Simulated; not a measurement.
# TiN2Mn2, r2SCAN0: a self-consistent calculation at fixed positions

Program: an electronic-structure code (development build), plane waves with its own PAW datasets. The cell is a known structure type with other elements put in, at an estimated volume. It was generated, and needn't be a real material.

## Input

Lengths are in Å, energies in eV and positions fractional. Keys for the starting density, mixing and convergence are left out.

```yaml
crystal:
  lattice:
    - [1.58361119, 2.74288955, 0.0]
    - [-1.58361119, 2.74288955, 0.0]
    - [0.0, 0.0, 5.45285724]
  atoms:
    - { symbol: Ti, position: [0.0, 0.0, 0.0], spin: 1.0 }
    - { symbol: "N", position: [0.33333, 0.33334, 0.2759] }
    - { symbol: "N", position: [0.66667, 0.66666, 0.7241] }
    - { symbol: Mn, position: [0.33333, 0.33334, 0.622], spin: 4.5 }
    - { symbol: Mn, position: [0.66667, 0.66666, 0.378], spin: 4.5 }
kpoints:
  mp_grid: { grid: [7, 7, 4], shift: [0, 0, 0] }
magnetization:
  spin_polarized: true
scf:
  occupations: { method: fermi_dirac }
hamiltonian:
  pseudopotentials: { kind: paw }
  xc: r2scan0
basis:
  ecutwfc: 500
```

## Result

- Free energy: -11077.5701 eV per cell, -2215.5140 eV per atom (its zero depends on the PAW datasets)
- Energy extrapolated to zero smearing: -11077.5654 eV per cell
- Valence electrons: 52
- k-points at the start of the run: 28
- Spin: collinear
- Total spin moment of the cell: about -0.6 μB

Electrons near each atom are the smooth valence density's integral over a sphere (radii in Å: Ti 1.40, N 1.02, Mn 1.40). The spheres may overlap, only waves up to 11 Å⁻¹ are summed, and the values aren't ionic charges. The spin moments are the program's own, from other spheres that don't overlap.

| Atom | Electrons | Spin moment, μB |
|---|---|---|
| Ti 1 | 10.98 | -0.58 |
| N 2 | 5.26 | 0.05 |
| N 3 | 5.25 | -0.04 |
| Mn 4 | 16.20 | -3.08 |
| Mn 5 | 16.20 | 3.12 |

Long-wave Fourier components of the smooth valence density, as its integral over the cell times exp(-iG·r), in electrons:

| h k l | d, Å | Re | Im |
|---|---|---|---|
| 0 0 1 | 5.453 | -10.4 | 0.01 |
| 0 1 0 | 2.743 | -6.33 | -0.02 |
| 1 0 0 | 2.743 | -6.35 | -0.03 |
| 1 1 0 | 2.743 | -6.33 | 0.02 |
| 0 0 2 | 2.726 | 1.46 | 0.02 |
| 0 1 1 | 2.450 | 19.1 | -0.02 |
| 0 1 -1 | 2.450 | 7.05 | 0.00 |
| 1 0 1 | 2.450 | 19.1 | -0.03 |
| 1 0 -1 | 2.450 | 7.03 | -0.02 |
| 1 1 1 | 2.450 | 7.05 | 0.00 |
| 1 1 -1 | 2.450 | 19.1 | 0.02 |
| 0 1 2 | 1.934 | -5.28 | -0.02 |
| 0 1 -2 | 1.934 | 17.6 | 0.01 |
| 1 0 2 | 1.934 | -5.32 | -0.02 |

This state isn't known to be the ground state. A hybrid can settle in a wrong state on a partly filled d or f shell, so these values are doubtful.
